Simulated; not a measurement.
# Ge8Er4Ir4, PBE: a self-consistent calculation at fixed positions

Program: an electronic-structure code (development build), plane waves with its own PAW datasets. The cell is strained, with displaced atoms. It was generated, and needn't be a real material.

## Input

Lengths are in Å, energies in eV and positions fractional. Keys for the starting density, mixing and convergence are left out.

```yaml
crystal:
  lattice:
    - [0.057883, 0.069188, 8.975233]
    - [4.216538, 0.007552, 0.027497]
    - [2.093544, 8.062386, -4.411995]
  atoms:
    - { symbol: Ge, position: [0.599799, 0.400354, 0.172923] }
    - { symbol: Ge, position: [0.387598, 0.598619, 0.811686] }
    - { symbol: Er, position: [0.725422, 0.7698, 0.445115] }
    - { symbol: Er, position: [0.275238, 0.18699, 0.548558] }
    - { symbol: Ge, position: [0.648075, 0.194852, 0.596255] }
    - { symbol: Ge, position: [0.042556, 0.857148, 0.399694] }
    - { symbol: Ge, position: [0.359954, 0.797955, 0.426445] }
    - { symbol: Ge, position: [0.956837, 0.181945, 0.61095] }
    - { symbol: Ir, position: [0.381101, 0.399843, 0.268811] }
    - { symbol: Ir, position: [0.08491, 0.604406, 0.725926] }
    - { symbol: Ir, position: [0.603365, 0.62387, 0.706715] }
    - { symbol: Ir, position: [0.908374, 0.335141, 0.289853] }
    - { symbol: Ge, position: [0.069399, 0.417749, 0.165844] }
    - { symbol: Ge, position: [0.950542, 0.61095, 0.849076] }
    - { symbol: Er, position: [0.283876, 0.011864, 0.034388] }
    - { symbol: Er, position: [0.731394, 0.028585, 0.003388] }
kpoints:
  mp_grid: { grid: [3, 5, 3], shift: [0.5, 0.5, 0.5] }
magnetization:
  spin_polarized: false
scf:
  occupations: { method: fermi_dirac }
  lower_state_search: "off"
hamiltonian:
  pseudopotentials: { kind: paw }
  xc: pbe
basis:
  ecutwfc: 420
```

## Result

- Free energy: -130451.4777 eV per cell, -8153.2174 eV per atom (its zero depends on the PAW datasets)
- Energy extrapolated to zero smearing: -130450.3567 eV per cell
- Valence electrons: 268
- k-points at the start of the run: 23
- Spin: not polarised

Electrons near each atom are the smooth valence density's integral over a sphere (radii in Å: Ge 1.40, Er 1.40, Ir 1.40). The spheres may overlap, only waves up to 11 Å⁻¹ are summed, and the values aren't ionic charges.

| Atom | Electrons |
|---|---|
| Ge 1 | 13.14 |
| Ge 2 | 13.05 |
| Er 3 | 20.18 |
| Er 4 | 20.35 |
| Ge 5 | 13.28 |
| Ge 6 | 13.66 |
| Ge 7 | 13.31 |
| Ge 8 | 13.35 |
| Ir 9 | 16.12 |
| Ir 10 | 16.60 |
| Ir 11 | 16.19 |
| Ir 12 | 16.52 |
| Ge 13 | 13.32 |
| Ge 14 | 13.69 |
| Er 15 | 19.96 |
| Er 16 | 19.91 |

Long-wave Fourier components of the smooth valence density, as its integral over the cell times exp(-iG·r), in electrons:

| h k l | d, Å | Re | Im |
|---|---|---|---|
| 0 0 1 | 8.092 | -28.6 | -3.59 |
| 1 0 0 | 7.900 | 2.39 | -2.18 |
| 1 0 -1 | 7.798 | 0.07 | -1.81 |
| 1 0 1 | 4.655 | -4.66 | 0.29 |
| 1 0 -2 | 4.593 | -8.77 | -6.56 |
| 2 0 -1 | 4.487 | -21.0 | -6.08 |
| 0 1 1 | 4.083 | -25.1 | -9.00 |
| 0 1 0 | 4.077 | -10.9 | -4.61 |
| 0 0 2 | 4.046 | 6.39 | -10.5 |
| 2 0 0 | 3.950 | -13.8 | 2.82 |
| 2 0 -2 | 3.899 | -31.2 | -3.24 |
| 1 1 0 | 3.835 | -7.87 | -2.60 |
| 1 -1 -1 | 3.797 | -21.6 | 4.25 |
| 1 1 1 | 3.479 | -4.20 | 9.95 |

This state isn't known to be the ground state.
